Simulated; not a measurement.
# Nd2Ag4In2, PBE +U: a self-consistent calculation at fixed positions

Program: an electronic-structure code (development build), plane waves with its own PAW datasets. The cell matches entry 1509647 of the Crystallography Open Database, at 1.010 times its volume per atom.

## Input

Lengths are in Å, energies in eV and positions fractional. Keys for the starting density, mixing and convergence are left out.

```yaml
crystal:
  lattice:
    - [3.53346428, 7.06692857, 3.53346428]
    - [3.53346428, 0.0, 3.53346428]
    - [-3.53346428, 0.0, 3.53346428]
  atoms:
    - { symbol: Nd, position: [0.0, 0.5, 0.5], spin: 3.0 }
    - { symbol: Nd, position: [0.5, 0.5, 0.0], spin: 3.0 }
    - { symbol: Ag, position: [0.25, 0.25, 0.0] }
    - { symbol: Ag, position: [0.75, 0.25, 0.5] }
    - { symbol: Ag, position: [0.25, 0.75, 0.5] }
    - { symbol: Ag, position: [0.75, 0.75, 0.0] }
    - { symbol: In, position: [0.0, 0.0, 0.0] }
    - { symbol: In, position: [0.5, 0.0, 0.5] }
kpoints:
  mp_grid: { grid: [3, 5, 4], shift: [0.5, 0.5, 0.0] }
magnetization:
  spin_polarized: true
scf:
  occupations: { method: fermi_dirac }
  lower_state_search: full
hamiltonian:
  pseudopotentials: { kind: paw }
  xc: pbe
  hubbard:
    projectors: all-electron-ortho-atomic
    sites: [{ species: Nd, l: f, u_eff: 3.72 }]
basis:
  ecutwfc: 420
```

## Result

- Free energy: -56221.4683 eV per cell, -7027.6835 eV per atom (its zero depends on the PAW datasets)
- Energy extrapolated to zero smearing: -56221.4017 eV per cell
- Valence electrons: 130
- k-points at the start of the run: 31 (the crystal's symmetry wasn't imposed)
- Spin: collinear
- Total spin moment of the cell: about 0.0 μB

Electrons near each atom are the smooth valence density's integral over a sphere (radii in Å: Nd 1.40, Ag 1.40, In 1.40). The spheres may overlap, only waves up to 11 Å⁻¹ are summed, and the values aren't ionic charges. The spin moments are the program's own, from other spheres that don't overlap.

| Atom | Electrons | Spin moment, μB |
|---|---|---|
| Nd 1 | 11.51 | -3.07 |
| Nd 2 | 11.51 | 3.07 |
| Ag 3 | 18.11 | 0.00 |
| Ag 4 | 18.11 | 0.00 |
| Ag 5 | 18.11 | 0.00 |
| Ag 6 | 18.11 | 0.00 |
| In 7 | 11.45 | 0.01 |
| In 8 | 11.45 | -0.01 |

Long-wave Fourier components of the smooth valence density, as its integral over the cell times exp(-iG·r), in electrons:

| h k l | d, Å | Re | Im |
|---|---|---|---|
| 0 1 0 | 4.080 | 1.15 | 0.00 |
| 1 0 1 | 4.080 | 1.16 | 0.00 |
| 1 0 -1 | 4.080 | 1.16 | 0.00 |
| 2 1 0 | 4.080 | 1.15 | 0.00 |
| 2 0 0 | 3.534 | -23.3 | 0.00 |
| 1 1 1 | 3.534 | -23.3 | 0.00 |
| 1 1 -1 | 3.534 | -23.3 | 0.00 |
| 1 -1 1 | 2.498 | 65.6 | 0.00 |
| 1 -1 -1 | 2.498 | 65.6 | 0.00 |
| 3 1 1 | 2.498 | 65.6 | 0.00 |
| 3 1 -1 | 2.498 | 65.6 | 0.00 |
| 0 0 2 | 2.498 | 65.6 | 0.00 |
| 2 2 0 | 2.498 | 65.6 | 0.00 |
| 2 -1 0 | 2.131 | 2.97 | 0.00 |

This state isn't known to be the ground state. An open f shell has many self-consistent states, and a run often ends in a higher one.
